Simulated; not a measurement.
# CoAu, a composed functional: a self-consistent calculation at fixed positions

Program: an electronic-structure code (development build), plane waves with its own PAW datasets. The cell is a known structure type with other elements put in, at an estimated volume. It was generated, and needn't be a real material.

## Input

Lengths are in Å, energies in eV and positions fractional. Keys for the starting density, mixing and convergence are left out.

```yaml
crystal:
  lattice:
    - [0.0, 2.72626, 2.72626]
    - [2.72626, 0.0, 2.72626]
    - [2.72626, 2.72626, 0.0]
  atoms:
    - { symbol: Co, position: [0.0, 0.0, 0.0], spin: 3.0 }
    - { symbol: Au, position: [0.25, 0.25, 0.25], spin: 0.0 }
kpoints:
  mp_grid: { grid: [6, 6, 6], shift: [0, 0, 0] }
magnetization:
  spin_polarized: true
scf:
  occupations: { method: fermi_dirac }
hamiltonian:
  pseudopotentials: { kind: paw }
  xc:
    exchange: hjs_pbesol
    correlation: pbesol
    exx: { coeff: 0.33, omega: 0.261 }
basis:
  ecutwfc: 420
```

## Result

- Free energy: -18160.4325 eV per cell, -9080.2162 eV per atom (its zero depends on the PAW datasets)
- Energy extrapolated to zero smearing: -18160.4145 eV per cell
- Valence electrons: 36
- k-points at the start of the run: 16
- Spin: collinear
- Total spin moment of the cell: about 2.6 μB

Electrons near each atom are the smooth valence density's integral over a sphere (radii in Å: Co 1.39, Au 1.40). The spheres may overlap, only waves up to 11 Å⁻¹ are summed, and the values aren't ionic charges. The spin moments are the program's own, from other spheres that don't overlap.

| Atom | Electrons | Spin moment, μB |
|---|---|---|
| Co 1 | 16.69 | 2.51 |
| Au 2 | 18.11 | 0.14 |

Long-wave Fourier components of the smooth valence density, as its integral over the cell times exp(-iG·r), in electrons:

| h k l | d, Å | Re | Im |
|---|---|---|---|
| 0 0 1 | 3.148 | 12.7 | -12.2 |
| 0 1 0 | 3.148 | 12.7 | -12.2 |
| 1 0 0 | 3.148 | 12.7 | -12.2 |
| 1 1 1 | 3.148 | 12.7 | 12.2 |
| 0 1 1 | 2.726 | 1.16 | 0.00 |
| 1 0 1 | 2.726 | 1.16 | 0.00 |
| 1 1 0 | 2.726 | 1.16 | 0.00 |
| 1 2 1 | 1.928 | 15.9 | 0.00 |
| 2 1 1 | 1.928 | 15.9 | 0.00 |
| 0 1 -1 | 1.928 | 15.9 | 0.00 |
| 1 0 -1 | 1.928 | 15.9 | 0.00 |
| 1 1 2 | 1.928 | 15.9 | 0.00 |
| 1 -1 0 | 1.928 | 15.9 | 0.00 |
| 0 1 2 | 1.644 | 7.92 | 4.73 |

This state isn't known to be the ground state.
